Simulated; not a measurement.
# Na4Co4As4, a composed functional: a self-consistent calculation at fixed positions

Program: an electronic-structure code (development build), plane waves with its own PAW datasets. The cell is a known structure type with other elements put in, then strained and with its atoms displaced. It was generated, and needn't be a real material.

## Input

Lengths are in Å, energies in eV and positions fractional. Keys for the starting density, mixing and convergence are left out.

```yaml
crystal:
  lattice:
    - [6.151276, 0.01033, 0.190598]
    - [0.006538, 3.884937, -0.06632]
    - [0.22638, -0.124443, 7.244532]
  atoms:
    - { symbol: Na, position: [0.86524, 0.266284, 0.058] }
    - { symbol: Na, position: [0.644061, 0.747334, 0.564834] }
    - { symbol: Na, position: [0.350673, 0.255459, 0.440805] }
    - { symbol: Na, position: [0.15881, 0.748467, 0.952233] }
    - { symbol: Co, position: [0.958867, 0.255874, 0.679935] }
    - { symbol: Co, position: [0.535541, 0.743044, 0.156998] }
    - { symbol: Co, position: [0.458307, 0.253515, 0.834225] }
    - { symbol: Co, position: [0.031154, 0.711953, 0.32594] }
    - { symbol: As, position: [0.237723, 0.290287, 0.132314] }
    - { symbol: As, position: [0.257334, 0.753465, 0.628026] }
    - { symbol: As, position: [0.759926, 0.234738, 0.361909] }
    - { symbol: As, position: [0.746497, 0.766295, 0.874481] }
kpoints:
  mp_grid: { grid: [3, 5, 3], shift: [0.5, 0.5, 0.5] }
magnetization:
  spin_polarized: false
scf:
  occupations: { method: fermi_dirac }
  lower_state_search: "off"
hamiltonian:
  pseudopotentials: { kind: paw }
  xc: { exchange: r2scan, correlation: pbe }
basis:
  ecutwfc: 500
```

## Result

- Free energy: -45925.8502 eV per cell, -3827.1542 eV per atom (its zero depends on the PAW datasets)
- Energy extrapolated to zero smearing: -45925.6745 eV per cell
- Valence electrons: 164
- k-points at the start of the run: 23
- Spin: not polarised

Electrons near each atom are the smooth valence density's integral over a sphere (radii in Å: Na 1.40, Co 1.39, As 1.40). The spheres may overlap, only waves up to 11 Å⁻¹ are summed, and the values aren't ionic charges.

| Atom | Electrons |
|---|---|
| Na 1 | 9.09 |
| Na 2 | 8.96 |
| Na 3 | 8.97 |
| Na 4 | 9.01 |
| Co 5 | 16.34 |
| Co 6 | 16.41 |
| Co 7 | 16.38 |
| Co 8 | 16.49 |
| As 9 | 14.40 |
| As 10 | 14.28 |
| As 11 | 14.30 |
| As 12 | 14.35 |

Long-wave Fourier components of the smooth valence density, as its integral over the cell times exp(-iG·r), in electrons:

| h k l | d, Å | Re | Im |
|---|---|---|---|
| 0 0 1 | 7.231 | 3.60 | -0.50 |
| 1 0 0 | 6.142 | 1.03 | -0.53 |
| 1 0 1 | 4.832 | -10.5 | -3.02 |
| 1 0 -1 | 4.544 | -10.0 | 2.99 |
| 0 1 0 | 3.883 | -6.38 | 0.01 |
| 0 0 2 | 3.615 | -10.6 | -1.27 |
| 0 1 -1 | 3.471 | -5.90 | -4.53 |
| 0 1 1 | 3.373 | 3.75 | 5.69 |
| 1 1 0 | 3.290 | -3.36 | 1.16 |
| 1 -1 0 | 3.275 | -2.98 | 8.06 |
| 1 0 2 | 3.204 | -21.3 | -0.89 |
| 2 0 0 | 3.071 | -2.56 | 2.95 |
| 1 -1 1 | 3.055 | 16.0 | 5.11 |
| 1 0 -2 | 3.034 | 12.6 | -2.74 |

This state isn't known to be the ground state.
